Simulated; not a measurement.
# Tl3Tm, PBE +U: a self-consistent calculation at fixed positions

Program: an electronic-structure code (development build), plane waves with its own PAW datasets. The cell is a known structure type with other elements put in, then strained and with its atoms displaced. It was generated, and needn't be a real material.

## Input

Lengths are in Å, energies in eV and positions fractional. Keys for the starting density, mixing and convergence are left out.

```yaml
crystal:
  lattice:
    - [4.827139, -0.005647, -0.113854]
    - [-0.005647, 4.69256, -0.141934]
    - [-0.113854, -0.141934, 4.926672]
  atoms:
    - { symbol: Tl, position: [0.967345, 0.565565, 0.465969] }
    - { symbol: Tl, position: [0.479669, 0.991822, 0.493455] }
    - { symbol: Tl, position: [0.478457, 0.480605, 0.975125] }
    - { symbol: Tm, position: [0.925301, 0.953334, 0.041521] }
kpoints:
  mp_grid: { grid: [4, 4, 4], shift: [0.5, 0.0, 0.5] }
magnetization:
  spin_polarized: true
scf:
  occupations: { method: methfessel_paxton, width: 0.2703 }
hamiltonian:
  pseudopotentials: { kind: paw }
  xc: pbe
  hubbard:
    projectors: all-electron-ortho-atomic
    sites: [{ species: Tm, l: f, u_eff: 5.14 }]
basis:
  ecutwfc: 420
```

## Result

- Free energy: -47243.7882 eV per cell, -11810.9471 eV per atom (its zero depends on the PAW datasets)
- Energy extrapolated to zero smearing: -47243.7832 eV per cell
- Valence electrons: 62
- k-points at the start of the run: 32
- Spin: collinear
- Total spin moment of the cell: about 1.1 μB

Electrons near each atom are the smooth valence density's integral over a sphere (radii in Å: Tl 1.40, Tm 1.40). The spheres may overlap, only waves up to 11 Å⁻¹ are summed, and the values aren't ionic charges. The spin moments are the program's own, from other spheres that don't overlap.

| Atom | Electrons | Spin moment, μB |
|---|---|---|
| Tl 1 | 11.35 | 0.00 |
| Tl 2 | 11.32 | 0.00 |
| Tl 3 | 11.31 | 0.00 |
| Tm 4 | 20.96 | 1.03 |

Eigenvalues of the Hubbard occupation matrices (spin up; spin down):

- Tm 4 4f: 0.99 0.99 0.99 0.99 1.00 1.00 1.00; 0.00 0.98 0.99 0.99 0.99 0.99 0.99

Long-wave Fourier components of the smooth valence density, as its integral over the cell times exp(-iG·r), in electrons:

| h k l | d, Å | Re | Im |
|---|---|---|---|
| 0 0 1 | 4.916 | 8.89 | -6.02 |
| 1 0 0 | 4.823 | 7.27 | 8.18 |
| 0 1 0 | 4.686 | 9.47 | 8.78 |
| 1 0 -1 | 3.526 | 4.68 | 12.4 |
| 0 1 -1 | 3.497 | 4.98 | 4.55 |
| 1 -1 0 | 3.369 | 10.2 | -2.03 |
| 1 0 1 | 3.365 | 9.54 | -0.60 |
| 1 1 0 | 3.354 | 4.41 | 13.8 |
| 0 1 1 | 3.296 | 9.19 | -3.72 |
| 1 1 -1 | 2.872 | 27.0 | 12.0 |
| 1 -1 1 | 2.792 | 31.9 | 5.21 |
| 1 -1 -1 | 2.766 | 31.9 | 8.17 |
| 1 1 1 | 2.679 | 30.4 | 10.9 |
| 0 0 2 | 2.458 | 27.4 | -2.66 |

This state isn't known to be the ground state. An open f shell has many self-consistent states, and a run often ends in a higher one.
